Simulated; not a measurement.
# Cs2Te2Au2, PBE: a self-consistent calculation at fixed positions

Program: an electronic-structure code (development build), plane waves with its own PAW datasets. The cell is a known structure type with other elements put in, at an estimated volume. It was generated, and needn't be a real material.

## Input

Lengths are in Å, energies in eV and positions fractional. Keys for the starting density, mixing and convergence are left out.

```yaml
crystal:
  lattice:
    - [4.70479, 0.0, 0.0]
    - [-2.352395, 4.074469, 0.0]
    - [0.0, 0.0, 10.42862]
  atoms:
    - { symbol: Cs, position: [0.0, 0.0, 0.0] }
    - { symbol: Cs, position: [0.0, 0.0, 0.5] }
    - { symbol: Te, position: [0.3333, 0.6667, 0.75] }
    - { symbol: Te, position: [0.6666, 0.3333, 0.25] }
    - { symbol: Au, position: [0.3333, 0.6667, 0.25] }
    - { symbol: Au, position: [0.6666, 0.3333, 0.75] }
kpoints:
  mp_grid: { grid: [5, 5, 2], shift: [0.0, 0.0, 0.0] }
magnetization:
  spin_polarized: false
scf:
  occupations: { method: fermi_dirac }
  lower_state_search: "off"
hamiltonian:
  pseudopotentials: { kind: paw }
  xc: pbe
basis:
  ecutwfc: 420
```

## Result

- Free energy: -51603.8938 eV per cell, -8600.6490 eV per atom (its zero depends on the PAW datasets)
- Energy extrapolated to zero smearing: -51603.8816 eV per cell
- Valence electrons: 88
- k-points at the start of the run: 18
- Spin: not polarised

Electrons near each atom are the smooth valence density's integral over a sphere (radii in Å: Cs 1.40, Te 1.40, Au 1.40). The spheres may overlap, only waves up to 11 Å⁻¹ are summed, and the values aren't ionic charges.

| Atom | Electrons |
|---|---|
| Cs 1 | 6.71 |
| Cs 2 | 6.71 |
| Te 3 | 14.19 |
| Te 4 | 14.19 |
| Au 5 | 17.88 |
| Au 6 | 17.88 |

Long-wave Fourier components of the smooth valence density, as the integral over the cell of the density times exp(-iG·r), in electrons:

| h k l | d, Å | Re | Im |
|---|---|---|---|
| 0 0 2 | 5.214 | -46.4 | 0.00 |
| 0 1 0 | 4.074 | -16.6 | 0.00 |
| 1 0 0 | 4.074 | -16.6 | -0.01 |
| 1 -1 0 | 4.074 | -16.6 | -0.01 |
| 0 1 1 | 3.795 | 4.63 | 0.00 |
| 0 1 -1 | 3.795 | -4.63 | 0.00 |
| 1 0 1 | 3.795 | -4.63 | 0.00 |
| 1 0 -1 | 3.795 | 4.63 | 0.00 |
| 1 -1 1 | 3.795 | 4.63 | 0.00 |
| 1 -1 -1 | 3.795 | -4.63 | 0.00 |
| 0 1 2 | 3.211 | 29.1 | 0.00 |
| 0 1 -2 | 3.211 | 29.1 | 0.00 |
| 1 0 2 | 3.211 | 29.1 | 0.01 |
| 1 0 -2 | 3.211 | 29.1 | 0.01 |

This state isn't known to be the ground state.
